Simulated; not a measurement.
# Yb2Cl2O4H4, PBE: a self-consistent calculation at fixed positions

Program: an electronic-structure code (development build), plane waves with its own PAW datasets. The cell is strained, with displaced atoms. It was generated, and needn't be a real material.

## Input

Lengths are in Å, energies in eV and positions fractional. Keys for the starting density, mixing and convergence are left out.

```yaml
crystal:
  lattice:
    - [6.156402, 0.068198, 0.131602]
    - [0.038953, 3.558553, 0.001342]
    - [-1.597117, -0.016782, 6.110691]
  atoms:
    - { symbol: Yb, position: [0.27418, 0.25145, 0.111149] }
    - { symbol: Yb, position: [0.718209, 0.745534, 0.891978] }
    - { symbol: Cl, position: [0.245473, 0.748042, 0.423861] }
    - { symbol: Cl, position: [0.778542, 0.246624, 0.583211] }
    - { symbol: O, position: [0.101034, 0.760331, 0.896876] }
    - { symbol: O, position: [0.895737, 0.259329, 0.082066] }
    - { symbol: H, position: [0.122735, 0.75509, 0.771041] }
    - { symbol: H, position: [0.878312, 0.243491, 0.222077] }
    - { symbol: O, position: [0.539374, 0.744275, 0.160452] }
    - { symbol: O, position: [0.449892, 0.265031, 0.83994] }
    - { symbol: H, position: [0.646405, 0.759329, 0.30705] }
    - { symbol: H, position: [0.358084, 0.250698, 0.698919] }
kpoints:
  mp_grid: { grid: [3, 5, 3], shift: [0.0, 0.0, 0.5] }
magnetization:
  spin_polarized: false
scf:
  occupations: { method: fermi_dirac }
  lower_state_search: "off"
hamiltonian:
  pseudopotentials: { kind: paw }
  xc: pbe
basis:
  ecutwfc: 420
```

## Result

- Free energy: -32092.6947 eV per cell, -2674.3912 eV per atom (its zero depends on the PAW datasets)
- Energy extrapolated to zero smearing: -32092.3990 eV per cell
- Valence electrons: 90
- k-points at the start of the run: 23
- Spin: not polarised

Electrons near each atom are the smooth valence density's integral over a sphere (radii in Å: Yb 1.40, Cl 1.28, O 0.95, H 0.66). The spheres may overlap, only waves up to 11 Å⁻¹ are summed, and the values aren't ionic charges.

| Atom | Electrons |
|---|---|
| Yb 1 | 22.07 |
| Yb 2 | 22.08 |
| Cl 3 | 6.29 |
| Cl 4 | 6.27 |
| O 5 | 6.02 |
| O 6 | 5.96 |
| H 7 | 1.48 |
| H 8 | 1.20 |
| O 9 | 5.85 |
| O 10 | 5.91 |
| H 11 | 0.96 |
| H 12 | 1.13 |

Long-wave Fourier components of the smooth valence density, as its integral over the cell times exp(-iG·r), in electrons:

| h k l | d, Å | Re | Im |
|---|---|---|---|
| 0 0 1 | 6.143 | 37.7 | 0.58 |
| 1 0 0 | 5.989 | -7.82 | -0.55 |
| 1 0 -1 | 4.893 | 17.9 | -0.07 |
| 1 0 1 | 3.863 | -24.0 | 0.79 |
| 0 1 0 | 3.558 | -1.18 | 0.01 |
| 1 1 0 | 3.088 | -21.7 | -1.74 |
| 0 1 1 | 3.079 | -15.7 | -0.32 |
| 0 1 -1 | 3.079 | 14.0 | -0.18 |
| 0 0 2 | 3.072 | 8.20 | 0.23 |
| 1 0 -2 | 3.034 | 24.3 | 1.91 |
| 1 -1 0 | 3.030 | 23.0 | 0.91 |
| 2 0 0 | 2.994 | -27.4 | 0.11 |
| 2 0 -1 | 2.978 | -18.6 | -1.95 |
| 1 1 -1 | 2.902 | -18.0 | -1.98 |

This state isn't known to be the ground state.
